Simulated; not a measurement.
# O6Cu2Ge2, PBE: a self-consistent calculation at fixed positions

Program: an electronic-structure code (development build), plane waves with its own PAW datasets. The cell is strained, with displaced atoms. It was generated, and needn't be a real material.

## Input

Lengths are in Å, energies in eV and positions fractional. Keys for the starting density, mixing and convergence are left out.

```yaml
crystal:
  lattice:
    - [4.624328, 0.084143, -0.013458]
    - [0.140646, 8.054507, 0.058118]
    - [-0.008303, 0.021453, 2.809132]
  atoms:
    - { symbol: O, position: [0.313256, 0.069761, 0.574171] }
    - { symbol: O, position: [0.723153, 0.915763, 0.556025] }
    - { symbol: O, position: [0.260804, 0.421161, 0.483225] }
    - { symbol: O, position: [0.744436, 0.590592, 0.466535] }
    - { symbol: Cu, position: [0.502354, 0.013145, 0.020422] }
    - { symbol: Cu, position: [0.47177, 0.502173, 0.000488] }
    - { symbol: Ge, position: [0.041745, 0.269463, 0.559232] }
    - { symbol: Ge, position: [0.93383, 0.744611, 0.482418] }
    - { symbol: O, position: [0.869769, 0.244867, 0.975322] }
    - { symbol: O, position: [0.180424, 0.768148, 0.965266] }
kpoints:
  mp_grid: { grid: [4, 3, 6], shift: [0.5, 0.5, 0.5] }
magnetization:
  spin_polarized: false
scf:
  occupations: { method: fermi_dirac }
  lower_state_search: "off"
hamiltonian:
  pseudopotentials: { kind: paw }
  xc: pbe
basis:
  ecutwfc: 420
```

## Result

- Free energy: -25234.7312 eV per cell, -2523.4731 eV per atom (its zero depends on the PAW datasets)
- Energy extrapolated to zero smearing: -25234.6535 eV per cell
- Valence electrons: 102
- k-points at the start of the run: 36
- Spin: not polarised

Electrons near each atom are the smooth valence density's integral over a sphere (radii in Å: O 0.95, Cu 1.40, Ge 1.40). The spheres may overlap, only waves up to 11 Å⁻¹ are summed, and the values aren't ionic charges.

| Atom | Electrons |
|---|---|
| O 1 | 5.92 |
| O 2 | 5.89 |
| O 3 | 5.95 |
| O 4 | 5.98 |
| Cu 5 | 20.54 |
| Cu 6 | 19.27 |
| Ge 7 | 16.30 |
| Ge 8 | 15.86 |
| O 9 | 6.18 |
| O 10 | 5.76 |

Long-wave Fourier components of the smooth valence density, as the integral over the cell of the density times exp(-iG·r), in electrons:

| h k l | d, Å | Re | Im |
|---|---|---|---|
| 0 1 0 | 8.050 | -0.96 | -0.27 |
| 1 0 0 | 4.622 | -9.16 | -1.66 |
| 1 1 0 | 4.072 | -12.0 | 2.93 |
| 0 2 0 | 4.025 | 11.2 | -0.20 |
| 1 -1 0 | 3.948 | 5.05 | 3.28 |
| 1 2 0 | 3.091 | -50.4 | 1.09 |
| 1 -2 0 | 2.983 | -55.2 | -9.27 |
| 0 0 1 | 2.809 | 2.45 | 4.20 |
| 0 3 0 | 2.683 | 3.05 | -2.93 |
| 0 1 1 | 2.664 | 6.15 | -0.23 |
| 0 1 -1 | 2.640 | -2.14 | -4.42 |
| 1 0 -1 | 2.407 | -36.4 | -8.12 |
| 1 0 1 | 2.394 | -32.0 | -0.58 |
| 1 3 0 | 2.357 | -11.8 | 7.28 |

This state isn't known to be the ground state.
